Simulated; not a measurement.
# Cs2PdC2, PBE: a self-consistent calculation at fixed positions

Program: an electronic-structure code (development build), plane waves with its own PAW datasets. The cell is a slab in vacuum. It was generated, and needn't be a real material.

## Input

Lengths are in Å, energies in eV and positions fractional. Keys for the starting density, mixing and convergence are left out.

```yaml
crystal:
  lattice:
    - [5.864495, 0.0, 0.0]
    - [0.065788, -5.56241, 0.0]
    - [0.0, 0.0, 17.014098]
  atoms:
    - { symbol: Cs, position: [0.586065, 0.278342, 0.140487] }
    - { symbol: Cs, position: [0.09066, 0.720044, 0.238196] }
    - { symbol: Pd, position: [0.089173, 0.993188, 0.049309] }
    - { symbol: C, position: [0.08299, 0.37699, 0.047155] }
    - { symbol: C, position: [0.096659, 0.621282, 0.0501] }
kpoints:
  mp_grid: { grid: [3, 3, 1], shift: [0.5, 0.5, 0.0] }
magnetization:
  spin_polarized: false
scf:
  occupations: { method: fermi_dirac }
  lower_state_search: "off"
hamiltonian:
  pseudopotentials: { kind: paw }
  xc: pbe
basis:
  ecutwfc: 420
```

## Result

- Free energy: -18813.4877 eV per cell, -3762.6975 eV per atom (its zero depends on the PAW datasets)
- Energy extrapolated to zero smearing: -18813.4165 eV per cell
- Valence electrons: 44
- k-points at the start of the run: 5
- Spin: not polarised

Electrons near each atom are the smooth valence density's integral over a sphere (radii in Å: Cs 1.40, Pd 1.40, C 1.06). The spheres may overlap, only waves up to 11 Å⁻¹ are summed, and the values aren't ionic charges.

| Atom | Electrons |
|---|---|
| Cs 1 | 6.67 |
| Cs 2 | 6.67 |
| Pd 3 | 17.24 |
| C 4 | 3.91 |
| C 5 | 3.94 |

Long-wave Fourier components of the smooth valence density, as its integral over the cell times exp(-iG·r), in electrons:

| h k l | d, Å | Re | Im |
|---|---|---|---|
| 0 0 1 | 17.014 | 30.8 | -22.8 |
| 0 0 2 | 8.507 | 11.3 | -22.9 |
| 1 0 0 | 5.864 | 19.5 | -12.5 |
| 0 0 3 | 5.671 | 6.67 | -15.2 |
| 0 1 0 | 5.562 | 8.45 | 0.60 |
| 1 0 1 | 5.544 | 10.8 | -16.8 |
| 1 0 -1 | 5.544 | 20.0 | -2.80 |
| 0 1 1 | 5.287 | 10.8 | -4.06 |
| 0 1 -1 | 5.287 | 7.80 | -1.35 |
| 1 0 2 | 4.828 | 6.81 | -13.7 |
| 1 0 -2 | 4.828 | 15.6 | -0.22 |
| 0 1 2 | 4.655 | 5.37 | -8.69 |
| 0 1 -2 | 4.655 | 13.5 | 1.22 |
| 0 0 4 | 4.253 | 6.63 | -16.0 |

This state isn't known to be the ground state.
